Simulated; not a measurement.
# La3Br3Ga, HSE06: a self-consistent calculation at fixed positions

Program: an electronic-structure code (development build), plane waves with its own PAW datasets. The cell is strained, with displaced atoms. It was generated, and needn't be a real material.

## Input

Lengths are in Å, energies in eV and positions fractional. Keys for the starting density, mixing and convergence are left out.

```yaml
crystal:
  lattice:
    - [5.936451, -0.019984, -0.037134]
    - [-0.019984, 5.914583, 0.013312]
    - [-0.037134, 0.013312, 5.859518]
  atoms:
    - { symbol: La, position: [0.497833, 0.50751, 0.995294] }
    - { symbol: La, position: [0.990529, 0.470065, 0.48289] }
    - { symbol: La, position: [0.494774, 0.992877, 0.515807] }
    - { symbol: Br, position: [0.499409, 0.989447, 0.997609] }
    - { symbol: Br, position: [0.99493, 0.487064, 0.019429] }
    - { symbol: Br, position: [0.014941, 0.998252, 0.508294] }
    - { symbol: Ga, position: [0.51428, 0.508142, 0.488957] }
kpoints:
  mp_grid: { grid: [2, 2, 2], shift: [0, 0, 0] }
magnetization:
  spin_polarized: false
scf:
  occupations: { method: gaussian, width: 0.2926 }
hamiltonian:
  pseudopotentials: { kind: paw }
  xc: hse06
basis:
  ecutwfc: 420
```

## Result

The hybrid ran on the mesh above. Its free energy and density were then corrected to a 3×3×3 mesh, by adding the change that a PBE run showed between the two meshes.

- Free energy: -30911.9824 eV per cell, -4415.9975 eV per atom (its zero depends on the PAW datasets)
- Valence electrons: 67
- k-points at the start of the run: 8
- Spin: not polarised

Electrons near each atom are the smooth valence density's integral over a sphere (radii in Å: La 1.40, Br 1.40, Ga 1.40). The spheres may overlap, only waves up to 11 Å⁻¹ are summed, and the values aren't ionic charges.

| Atom | Electrons |
|---|---|
| La 1 | 8.26 |
| La 2 | 8.28 |
| La 3 | 8.27 |
| Br 4 | 6.25 |
| Br 5 | 6.26 |
| Br 6 | 6.25 |
| Ga 7 | 12.27 |

Long-wave Fourier components of the smooth valence density, as its integral over the cell times exp(-iG·r), in electrons:

| h k l | d, Å | Re | Im |
|---|---|---|---|
| 1 0 0 | 5.936 | -14.5 | 0.81 |
| 0 1 0 | 5.914 | -14.3 | -0.19 |
| 0 0 1 | 5.859 | -14.4 | -0.96 |
| 1 -1 0 | 4.204 | 0.17 | 0.87 |
| 1 0 -1 | 4.196 | -0.04 | 0.48 |
| 1 1 0 | 4.176 | 0.32 | -4.94 |
| 0 1 1 | 4.172 | -0.06 | 3.23 |
| 0 1 -1 | 4.153 | 0.33 | -2.15 |
| 1 0 1 | 4.144 | 0.38 | -1.77 |
| 1 -1 -1 | 3.435 | -5.85 | 0.69 |
| 1 1 -1 | 3.410 | -5.60 | 2.37 |
| 1 -1 1 | 3.396 | -5.73 | 0.82 |
| 1 1 1 | 3.391 | -6.01 | 2.48 |
| 2 0 0 | 2.968 | 28.9 | -1.17 |

This state isn't known to be the ground state.
